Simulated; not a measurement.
# S3Sb6, a composed functional: a self-consistent calculation at fixed positions

Program: an electronic-structure code (development build), plane waves with its own PAW datasets. The cell is a known structure type with other elements put in, at an estimated volume. It was generated, and needn't be a real material.

## Input

Lengths are in Å, energies in eV and positions fractional. Keys for the starting density, mixing and convergence are left out.

```yaml
crystal:
  lattice:
    - [2.810357, 4.867679, 0.0]
    - [-2.810357, 4.867679, 0.0]
    - [0.0, 0.0, 7.675003]
  atoms:
    - { symbol: S, position: [0.5, 0.5, 0.5] }
    - { symbol: S, position: [0.5, 0.0, 0.83333] }
    - { symbol: S, position: [0.0, 0.5, 0.16667] }
    - { symbol: Sb, position: [0.16667, 0.16667, 0.5] }
    - { symbol: Sb, position: [0.83333, 0.33334, 0.83333] }
    - { symbol: Sb, position: [0.66666, 0.16667, 0.16667] }
    - { symbol: Sb, position: [0.83333, 0.83333, 0.5] }
    - { symbol: Sb, position: [0.16667, 0.66666, 0.83333] }
    - { symbol: Sb, position: [0.33334, 0.83333, 0.16667] }
kpoints:
  mp_grid: { grid: [4, 4, 3], shift: [0.0, 0.0, 0.0] }
magnetization:
  spin_polarized: false
scf:
  occupations: { method: methfessel_paxton, width: 0.0481 }
  lower_state_search: "off"
hamiltonian:
  pseudopotentials: { kind: paw }
  xc: { exchange: r2scan, correlation: pbesol }
basis:
  ecutwfc: 500
```

## Result

- Free energy: -41771.8166 eV per cell, -4641.3130 eV per atom (its zero depends on the PAW datasets)
- Energy extrapolated to zero smearing: -41771.8166 eV per cell
- Valence electrons: 108
- k-points at the start of the run: 8
- Spin: not polarised

Electrons near each atom are the smooth valence density's integral over a sphere (radii in Å: S 1.32, Sb 1.40). The spheres may overlap, only waves up to 11 Å⁻¹ are summed, and the values aren't ionic charges.

| Atom | Electrons |
|---|---|
| S 1 | 5.21 |
| S 2 | 5.21 |
| S 3 | 5.21 |
| Sb 4 | 12.90 |
| Sb 5 | 12.90 |
| Sb 6 | 12.90 |
| Sb 7 | 12.90 |
| Sb 8 | 12.90 |
| Sb 9 | 12.90 |

Long-wave Fourier components of the smooth valence density, as its integral over the cell times exp(-iG·r), in electrons:

| h k l | d, Å | Re | Im |
|---|---|---|---|
| 0 1 0 | 4.868 | 7.40 | 0.00 |
| 1 0 0 | 4.868 | 7.40 | 0.00 |
| 1 1 0 | 4.868 | 7.40 | 0.00 |
| 0 1 1 | 4.111 | -7.00 | -12.1 |
| 0 1 -1 | 4.111 | -7.00 | 12.1 |
| 1 0 1 | 4.111 | -7.00 | 12.1 |
| 1 0 -1 | 4.111 | -7.00 | -12.1 |
| 1 1 1 | 4.111 | 14.0 | 0.00 |
| 1 1 -1 | 4.111 | 14.0 | 0.00 |
| 0 1 2 | 3.014 | 6.11 | -10.6 |
| 0 1 -2 | 3.014 | 6.11 | 10.6 |
| 1 0 2 | 3.014 | 6.11 | 10.6 |
| 1 0 -2 | 3.014 | 6.11 | -10.6 |
| 1 1 2 | 3.014 | -12.2 | 0.00 |

This state isn't known to be the ground state.
